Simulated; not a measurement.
# Cu2N2O6, PBE: a self-consistent calculation at fixed positions

Program: an electronic-structure code (development build), plane waves with its own PAW datasets. The cell is a known structure type with other elements put in, then strained and with its atoms displaced. It was generated, and needn't be a real material.

## Input

Lengths are in Å, energies in eV and positions fractional. Keys for the starting density, mixing and convergence are left out.

```yaml
crystal:
  lattice:
    - [4.932924, -0.004756, 0.022582]
    - [-2.47058, 3.899331, 0.131444]
    - [0.027041, -2.420641, 4.957291]
  atoms:
    - { symbol: Cu, position: [0.010304, 0.010078, 0.992429] }
    - { symbol: Cu, position: [0.517051, 0.018133, 0.51039] }
    - { symbol: "N", position: [0.249891, 0.5058, 0.757743] }
    - { symbol: "N", position: [0.765226, 0.505552, 0.26713] }
    - { symbol: O, position: [0.499539, 0.48639, 0.763443] }
    - { symbol: O, position: [0.268956, 0.775253, 0.768134] }
    - { symbol: O, position: [0.008523, 0.261892, 0.763153] }
    - { symbol: O, position: [0.459982, 0.460435, 0.219076] }
    - { symbol: O, position: [0.750922, 0.226429, 0.251037] }
    - { symbol: O, position: [0.040854, 0.792743, 0.248084] }
kpoints:
  mp_grid: { grid: [5, 5, 4], shift: [0.0, 0.0, 0.5] }
magnetization:
  spin_polarized: false
scf:
  occupations: { method: fermi_dirac }
  lower_state_search: "off"
hamiltonian:
  pseudopotentials: { kind: paw }
  xc: pbe
basis:
  ecutwfc: 420
```

## Result

- Free energy: -17408.4012 eV per cell, -1740.8401 eV per atom (its zero depends on the PAW datasets)
- Energy extrapolated to zero smearing: -17408.3842 eV per cell
- Valence electrons: 84
- k-points at the start of the run: 50
- Spin: not polarised

Electrons near each atom are the smooth valence density's integral over a sphere (radii in Å: Cu 1.40, N 1.02, O 0.95). The spheres may overlap, only waves up to 11 Å⁻¹ are summed, and the values aren't ionic charges.

| Atom | Electrons |
|---|---|
| Cu 1 | 18.66 |
| Cu 2 | 18.46 |
| N 3 | 7.52 |
| N 4 | 6.18 |
| O 5 | 5.96 |
| O 6 | 6.22 |
| O 7 | 6.35 |
| O 8 | 5.72 |
| O 9 | 6.07 |
| O 10 | 5.85 |

Long-wave Fourier components of the smooth valence density, as its integral over the cell times exp(-iG·r), in electrons:

| h k l | d, Å | Re | Im |
|---|---|---|---|
| 0 0 1 | 5.042 | 2.33 | 1.88 |
| 1 0 0 | 4.061 | -0.28 | -2.10 |
| 1 -1 0 | 4.052 | -0.24 | -0.04 |
| 0 1 -1 | 3.704 | -0.33 | 0.77 |
| 1 -1 1 | 3.606 | 17.0 | 0.57 |
| 1 0 -1 | 3.576 | 16.0 | -2.77 |
| 0 1 0 | 3.564 | 17.2 | -4.23 |
| 1 0 1 | 2.865 | 39.6 | -4.76 |
| 1 -1 -1 | 2.845 | 41.9 | 1.10 |
| 0 1 -2 | 2.619 | 38.1 | -0.71 |
| 0 0 2 | 2.521 | -1.02 | 1.03 |
| 0 1 1 | 2.476 | -1.22 | 0.69 |
| 2 -1 0 | 2.466 | 22.5 | -2.93 |
| 1 -1 2 | 2.414 | 0.23 | 0.92 |

This state isn't known to be the ground state.
